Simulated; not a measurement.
# BiKF6, BLYP: a self-consistent calculation at fixed positions

Program: an electronic-structure code (development build), plane waves with its own PAW datasets. The cell is a known structure type with other elements put in, at an estimated volume, with no exact symmetry. It was generated, and needn't be a real material.

## Input

Lengths are in Å, energies in eV and positions fractional. Keys for the starting density, mixing and convergence are left out.

```yaml
crystal:
  lattice:
    - [3.84888795, 2.17225755, 2.53268419]
    - [-3.90420579, 2.2178908, 2.57516732]
    - [0.01186038, -4.49043911, 2.63882286]
  atoms:
    - { symbol: Bi, position: [0.998611, 0.009916, 0.009918] }
    - { symbol: K, position: [0.499744, 0.499769, 0.483743] }
    - { symbol: F, position: [0.666925, 0.790443, 0.117838] }
    - { symbol: F, position: [0.094052, 0.709938, 0.814824] }
    - { symbol: F, position: [0.747314, 0.111946, 0.710458] }
    - { symbol: F, position: [0.266336, 0.199728, 0.894892] }
    - { symbol: F, position: [0.875488, 0.285385, 0.194091] }
    - { symbol: F, position: [0.244008, 0.918636, 0.301041] }
kpoints:
  mp_grid: { grid: [4, 4, 4], shift: [0.0, 0.0, 0.0] }
magnetization:
  spin_polarized: false
scf:
  occupations: { method: cold, width: 0.0706 }
  lower_state_search: "off"
hamiltonian:
  pseudopotentials: { kind: paw }
  xc: blyp
basis:
  ecutwfc: 420
```

## Result

- Free energy: -18832.4690 eV per cell, -2354.0586 eV per atom (its zero depends on the PAW datasets)
- Energy extrapolated to zero smearing: -18832.4690 eV per cell
- Valence electrons: 66
- k-points at the start of the run: 36
- Spin: not polarised

Electrons near each atom are the smooth valence density's integral over a sphere (radii in Å: Bi 1.40, K 1.40, F 0.96). The spheres may overlap, only waves up to 11 Å⁻¹ are summed, and the values aren't ionic charges.

| Atom | Electrons |
|---|---|
| Bi 1 | 14.00 |
| K 2 | 7.78 |
| F 3 | 6.67 |
| F 4 | 6.74 |
| F 5 | 6.68 |
| F 6 | 6.85 |
| F 7 | 6.79 |
| F 8 | 6.71 |

Long-wave Fourier components of the smooth valence density, as its integral over the cell times exp(-iG·r), in electrons:

| h k l | d, Å | Re | Im |
|---|---|---|---|
| 0 0 1 | 5.125 | 15.3 | -1.80 |
| 0 1 0 | 5.077 | 15.5 | -1.61 |
| 1 0 0 | 4.999 | 10.3 | 0.31 |
| 0 1 -1 | 3.883 | 11.1 | 0.07 |
| 1 -1 0 | 3.876 | 8.94 | 0.85 |
| 1 0 -1 | 3.843 | 13.4 | -2.18 |
| 0 1 1 | 3.382 | 15.9 | -0.88 |
| 1 0 1 | 3.362 | 17.3 | 1.66 |
| 1 1 0 | 3.314 | 14.4 | -3.07 |
| 1 -1 1 | 3.094 | 9.62 | 0.57 |
| 1 -1 -1 | 3.089 | 6.65 | 2.91 |
| 1 1 -1 | 3.040 | 12.5 | -0.44 |
| 1 1 1 | 2.582 | -21.5 | -2.34 |
| 0 0 2 | 2.563 | -3.15 | 0.95 |

This state isn't known to be the ground state.
